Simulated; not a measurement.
# Mn2Br6Cs2, a composed functional: a self-consistent calculation at fixed positions

Program: an electronic-structure code (development build), plane waves with its own PAW datasets. The cell is strained, with displaced atoms. It was generated, and needn't be a real material.

## Input

Lengths are in Å, energies in eV and positions fractional. Keys for the starting density, mixing and convergence are left out.

```yaml
crystal:
  lattice:
    - [3.770296, 6.532624, -0.022573]
    - [-3.580334, 6.422949, -0.033706]
    - [0.009526, -0.027805, 6.366946]
  atoms:
    - { symbol: Mn, position: [0.007569, 0.993247, 0.007571] }
    - { symbol: Mn, position: [0.006759, 0.997577, 0.513031] }
    - { symbol: Br, position: [0.150952, 0.155049, 0.256556] }
    - { symbol: Br, position: [0.837556, 0.313221, 0.763845] }
    - { symbol: Br, position: [0.70447, 0.161747, 0.251375] }
    - { symbol: Br, position: [0.838567, 0.849598, 0.750032] }
    - { symbol: Br, position: [0.146642, 0.692814, 0.259741] }
    - { symbol: Br, position: [0.306229, 0.843626, 0.740801] }
    - { symbol: Cs, position: [0.331376, 0.326449, 0.755839] }
    - { symbol: Cs, position: [0.672758, 0.664972, 0.2445] }
kpoints:
  mp_grid: { grid: [2, 2, 2], shift: [0, 0, 0] }
magnetization:
  spin_polarized: false
scf:
  occupations: { method: methfessel_paxton, width: 0.0175 }
hamiltonian:
  pseudopotentials: { kind: paw }
  xc:
    exchange: pbe
    correlation: pbe
    exx: [{ coeff: 0.164, omega: 0.42 }, { coeff: 0.112 }]
basis:
  ecutwfc: 420
```

## Result

The hybrid ran on the mesh above. Its free energy and density were then corrected to a 3×3×3 mesh, by adding the change that a PBE run showed between the two meshes.

- Free energy: -35857.1910 eV per cell, -3585.7191 eV per atom (its zero depends on the PAW datasets)
- Valence electrons: 90
- k-points at the start of the run: 8
- Spin: not polarised

Electrons near each atom are the smooth valence density's integral over a sphere (radii in Å: Mn 1.40, Br 1.40, Cs 1.40). The spheres may overlap, only waves up to 11 Å⁻¹ are summed, and the values aren't ionic charges.

| Atom | Electrons |
|---|---|
| Mn 1 | 14.34 |
| Mn 2 | 14.39 |
| Br 3 | 6.15 |
| Br 4 | 6.14 |
| Br 5 | 6.16 |
| Br 6 | 6.13 |
| Br 7 | 6.17 |
| Br 8 | 6.18 |
| Cs 9 | 6.68 |
| Cs 10 | 6.68 |

Long-wave Fourier components of the smooth valence density, as the integral over the cell of the density times exp(-iG·r), in electrons:

| h k l | d, Å | Re | Im |
|---|---|---|---|
| 1 1 0 | 6.476 | 29.6 | -0.79 |
| 1 0 0 | 6.474 | 30.1 | -0.46 |
| 0 0 1 | 6.367 | 0.04 | 0.47 |
| 0 1 0 | 6.311 | 29.2 | 0.48 |
| 1 1 -1 | 4.560 | 2.33 | 0.08 |
| 1 0 -1 | 4.543 | -2.71 | 1.54 |
| 1 0 1 | 4.536 | 2.48 | 0.27 |
| 1 1 1 | 4.520 | -2.71 | 0.08 |
| 0 1 -1 | 4.498 | -2.76 | -1.14 |
| 0 1 1 | 4.467 | 1.73 | 0.39 |
| 2 1 0 | 3.771 | 24.4 | -0.57 |
| 1 2 0 | 3.675 | 23.7 | 0.00 |
| 1 -1 0 | 3.674 | 23.8 | -2.08 |
| 2 1 -1 | 3.253 | 0.19 | 0.15 |

This state isn't known to be the ground state. Spin polarisation was switched off, and a magnetic state may lie much lower.
